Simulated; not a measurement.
# Sn4Re4La2, HSE06: a self-consistent calculation at fixed positions

Program: an electronic-structure code (development build), plane waves with its own PAW datasets. The cell is a known structure type with other elements put in, at an estimated volume. It was generated, and needn't be a real material.

## Input

Lengths are in Å, energies in eV and positions fractional. Keys for the starting density, mixing and convergence are left out.

```yaml
crystal:
  lattice:
    - [0.0, 4.378034, 0.0]
    - [4.473764, 0.0, 0.0]
    - [2.236882, 2.189017, -11.109953]
  atoms:
    - { symbol: Sn, position: [0.606, 0.356, 0.288] }
    - { symbol: Sn, position: [0.394, 0.644, 0.712] }
    - { symbol: Re, position: [0.9629, 0.7129, 0.5742] }
    - { symbol: Re, position: [0.0371, 0.2871, 0.4258] }
    - { symbol: Re, position: [0.4619, 0.2119, 0.5762] }
    - { symbol: Re, position: [0.5381, 0.7881, 0.4238] }
    - { symbol: La, position: [0.165, 0.915, 0.17] }
    - { symbol: La, position: [0.835, 0.085, 0.83] }
    - { symbol: Sn, position: [0.716, 0.466, 0.068] }
    - { symbol: Sn, position: [0.284, 0.534, 0.932] }
kpoints:
  mp_grid: { grid: [3, 3, 1], shift: [0, 0, 0] }
magnetization:
  spin_polarized: false
scf:
  occupations: { method: gaussian, width: 0.04 }
hamiltonian:
  pseudopotentials: { kind: paw }
  xc: hse06
basis:
  ecutwfc: 420
```

## Result

The hybrid ran on the mesh above. Its free energy and density were then corrected to a 4×4×2 mesh, by adding the change that a PBE run showed between the two meshes.

- Free energy: -80098.6667 eV per cell, -8009.8667 eV per atom (its zero depends on the PAW datasets)
- Valence electrons: 138
- k-points at the start of the run: 5
- Spin: not polarised

Electrons near each atom are the smooth valence density's integral over a sphere (radii in Å: Sn 1.40, Re 1.40, La 1.40). The spheres may overlap, only waves up to 11 Å⁻¹ are summed, and the values aren't ionic charges.

| Atom | Electrons |
|---|---|
| Sn 1 | 12.78 |
| Sn 2 | 12.78 |
| Re 3 | 13.54 |
| Re 4 | 13.54 |
| Re 5 | 13.55 |
| Re 6 | 13.55 |
| La 7 | 8.19 |
| La 8 | 8.19 |
| Sn 9 | 12.68 |
| Sn 10 | 12.68 |

Long-wave Fourier components of the smooth valence density, as its integral over the cell times exp(-iG·r), in electrons:

| h k l | d, Å | Re | Im |
|---|---|---|---|
| 0 0 1 | 11.110 | -23.3 | 0.00 |
| 0 0 2 | 5.555 | 15.3 | 0.00 |
| 0 1 0 | 4.386 | -22.2 | 0.00 |
| 0 1 1 | 4.386 | -22.2 | 0.00 |
| 1 0 0 | 4.295 | -14.3 | 0.00 |
| 1 0 1 | 4.295 | 14.3 | 0.00 |
| 0 1 2 | 3.829 | 1.42 | 0.00 |
| 0 1 -1 | 3.829 | 1.42 | 0.00 |
| 1 0 2 | 3.769 | 8.97 | 0.00 |
| 1 0 -1 | 3.769 | -8.97 | 0.00 |
| 0 0 3 | 3.703 | 1.32 | 0.00 |
| 0 1 3 | 3.153 | -12.3 | 0.00 |
| 0 1 -2 | 3.153 | -12.3 | 0.00 |
| 1 0 3 | 3.119 | -6.00 | 0.00 |

This state isn't known to be the ground state.
